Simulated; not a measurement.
# Ti5Sr2O9, PBE: a self-consistent calculation at fixed positions

Program: an electronic-structure code (development build), plane waves with its own PAW datasets. The cell is a known structure type with other elements put in, then strained and with its atoms displaced. It was generated, and needn't be a real material.

## Input

Lengths are in Å, energies in eV and positions fractional. Keys for the starting density, mixing and convergence are left out.

```yaml
crystal:
  lattice:
    - [4.130984, -0.02837, -0.002884]
    - [-0.02837, 4.147248, 0.035386]
    - [-0.008387, 0.102923, 12.045962]
  atoms:
    - { symbol: Ti, position: [0.005708, 0.437926, 0.496875] }
    - { symbol: Ti, position: [0.503195, 0.959464, 0.485395] }
    - { symbol: Ti, position: [0.52368, 0.514879, 0.33792] }
    - { symbol: Ti, position: [0.421016, 0.471803, 0.656333] }
    - { symbol: Ti, position: [0.476991, 0.447112, 0.009352] }
    - { symbol: Sr, position: [0.044672, 0.009875, 0.191473] }
    - { symbol: Sr, position: [0.02379, 0.004482, 0.844972] }
    - { symbol: O, position: [0.984245, 0.029293, 0.495763] }
    - { symbol: O, position: [0.976521, 0.45007, 0.307926] }
    - { symbol: O, position: [0.515686, 0.989515, 0.328506] }
    - { symbol: O, position: [0.994902, 0.468771, 0.680798] }
    - { symbol: O, position: [0.507767, 0.943427, 0.673497] }
    - { symbol: O, position: [0.49011, 0.50744, 0.158134] }
    - { symbol: O, position: [0.53047, 0.533532, 0.822814] }
    - { symbol: O, position: [0.932897, 0.513437, 0.994475] }
    - { symbol: O, position: [0.48585, 0.010998, 0.993033] }
kpoints:
  mp_grid: { grid: [4, 4, 2], shift: [0.0, 0.5, 0.5] }
magnetization:
  spin_polarized: false
scf:
  occupations: { method: gaussian, width: 0.0453 }
  lower_state_search: "off"
hamiltonian:
  pseudopotentials: { kind: paw }
  xc: pbe
basis:
  ecutwfc: 420
```

## Result

- Free energy: -24712.2108 eV per cell, -1544.5132 eV per atom (its zero depends on the PAW datasets)
- Energy extrapolated to zero smearing: -24712.2055 eV per cell
- Valence electrons: 134
- k-points at the start of the run: 16
- Spin: not polarised

Electrons near each atom are the smooth valence density's integral over a sphere (radii in Å: Ti 1.40, Sr 1.40, O 0.95). The spheres may overlap, only waves up to 11 Å⁻¹ are summed, and the values aren't ionic charges.

| Atom | Electrons |
|---|---|
| Ti 1 | 11.85 |
| Ti 2 | 11.52 |
| Ti 3 | 11.44 |
| Ti 4 | 11.62 |
| Ti 5 | 11.88 |
| Sr 6 | 8.05 |
| Sr 7 | 7.98 |
| O 8 | 5.83 |
| O 9 | 5.69 |
| O 10 | 5.77 |
| O 11 | 5.68 |
| O 12 | 5.61 |
| O 13 | 5.70 |
| O 14 | 5.56 |
| O 15 | 5.64 |
| O 16 | 5.67 |

Long-wave Fourier components of the smooth valence density, as its integral over the cell times exp(-iG·r), in electrons:

| h k l | d, Å | Re | Im |
|---|---|---|---|
| 0 0 1 | 12.045 | -13.6 | -2.59 |
| 0 0 2 | 6.022 | 10.3 | 2.90 |
| 0 1 0 | 4.146 | -18.3 | -5.32 |
| 1 0 0 | 4.131 | -18.8 | -2.43 |
| 0 0 3 | 4.015 | 11.7 | 0.30 |
| 0 1 1 | 3.941 | -5.26 | -0.81 |
| 1 0 -1 | 3.909 | -7.11 | -0.84 |
| 1 0 1 | 3.906 | -0.68 | 1.25 |
| 0 1 -1 | 3.900 | -3.35 | 1.08 |
| 0 1 2 | 3.443 | 2.31 | 1.23 |
| 1 0 -2 | 3.408 | 7.34 | 0.77 |
| 1 0 2 | 3.405 | -6.09 | 2.43 |
| 0 1 -2 | 3.388 | 5.78 | -9.38 |
| 0 0 4 | 3.011 | 14.5 | 3.30 |

This state isn't known to be the ground state.
